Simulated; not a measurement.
# Y2B2H8, r2SCAN: a self-consistent calculation at fixed positions

Program: an electronic-structure code (development build), plane waves with its own PAW datasets. The cell is a crystal's, with a point defect. It was generated, and needn't be a real material.

## Input

Lengths are in Å, energies in eV and positions fractional. Keys for the starting density, mixing and convergence are left out.

```yaml
crystal:
  lattice:
    - [2.391493, 4.388727, -0.003647]
    - [-2.290738, 4.330556, 0.084979]
    - [-0.144269, 0.076438, 7.830022]
  atoms:
    - { symbol: "Y", position: [0.339677, 0.317059, 0.011446] }
    - { symbol: "Y", position: [0.666704, 0.659422, 0.496191] }
    - { symbol: B, position: [0.321871, 0.320696, 0.580104] }
    - { symbol: B, position: [0.697673, 0.636036, 0.06704] }
    - { symbol: H, position: [0.342744, 0.313383, 0.411112] }
    - { symbol: H, position: [0.652964, 0.694186, 0.910062] }
    - { symbol: H, position: [0.198673, 0.206167, 0.633133] }
    - { symbol: H, position: [0.777101, 0.403449, 0.118424] }
    - { symbol: H, position: [0.584379, 0.211618, 0.61609] }
    - { symbol: H, position: [0.815385, 0.774272, 0.124243] }
    - { symbol: H, position: [0.187082, 0.60966, 0.629098] }
    - { symbol: H, position: [0.371638, 0.83503, 0.121744] }
kpoints:
  mp_grid: { grid: [4, 5, 3], shift: [0.5, 0.5, 0.5] }
magnetization:
  spin_polarized: false
scf:
  occupations: { method: fermi_dirac, width: 0.0994 }
  lower_state_search: "off"
hamiltonian:
  pseudopotentials: { kind: paw }
  xc: r2scan
total_charge: 1
basis:
  ecutwfc: 500
```

## Result

- Free energy: -8163.2640 eV per cell, -680.2720 eV per atom (its zero depends on the PAW datasets)
- Energy extrapolated to zero smearing: -8163.1587 eV per cell
- Valence electrons: 35
- k-points at the start of the run: 30
- Spin: not polarised

Electrons near each atom are the smooth valence density's integral over a sphere (radii in Å: Y 1.40, B 1.15, H 0.66). The spheres may overlap, only waves up to 11 Å⁻¹ are summed, and the values aren't ionic charges.

| Atom | Electrons |
|---|---|
| Y 1 | 8.63 |
| Y 2 | 8.60 |
| B 3 | 3.67 |
| B 4 | 3.62 |
| H 5 | 0.68 |
| H 6 | 0.73 |
| H 7 | 0.84 |
| H 8 | 0.91 |
| H 9 | 0.82 |
| H 10 | 0.77 |
| H 11 | 0.73 |
| H 12 | 0.65 |

Long-wave Fourier components of the smooth valence density, as its integral over the cell times exp(-iG·r), in electrons:

| h k l | d, Å | Re | Im |
|---|---|---|---|
| 0 0 1 | 7.825 | 0.14 | -0.70 |
| 1 1 0 | 4.358 | -11.0 | -0.55 |
| 1 0 0 | 4.165 | -9.83 | 0.05 |
| 0 1 0 | 4.081 | -9.53 | -0.87 |
| 0 0 2 | 3.912 | 16.3 | -7.06 |
| 1 1 1 | 3.840 | -2.31 | 5.68 |
| 1 1 -1 | 3.776 | 1.46 | 5.50 |
| 1 0 -1 | 3.714 | -2.01 | -5.42 |
| 0 1 1 | 3.683 | 2.12 | -5.39 |
| 1 0 1 | 3.640 | 1.95 | -5.01 |
| 0 1 -1 | 3.557 | -1.21 | -5.71 |
| 1 1 2 | 2.940 | -5.52 | 0.72 |
| 1 0 -2 | 2.887 | -5.15 | -0.19 |
| 0 1 2 | 2.885 | -7.10 | 0.97 |

This state isn't known to be the ground state.
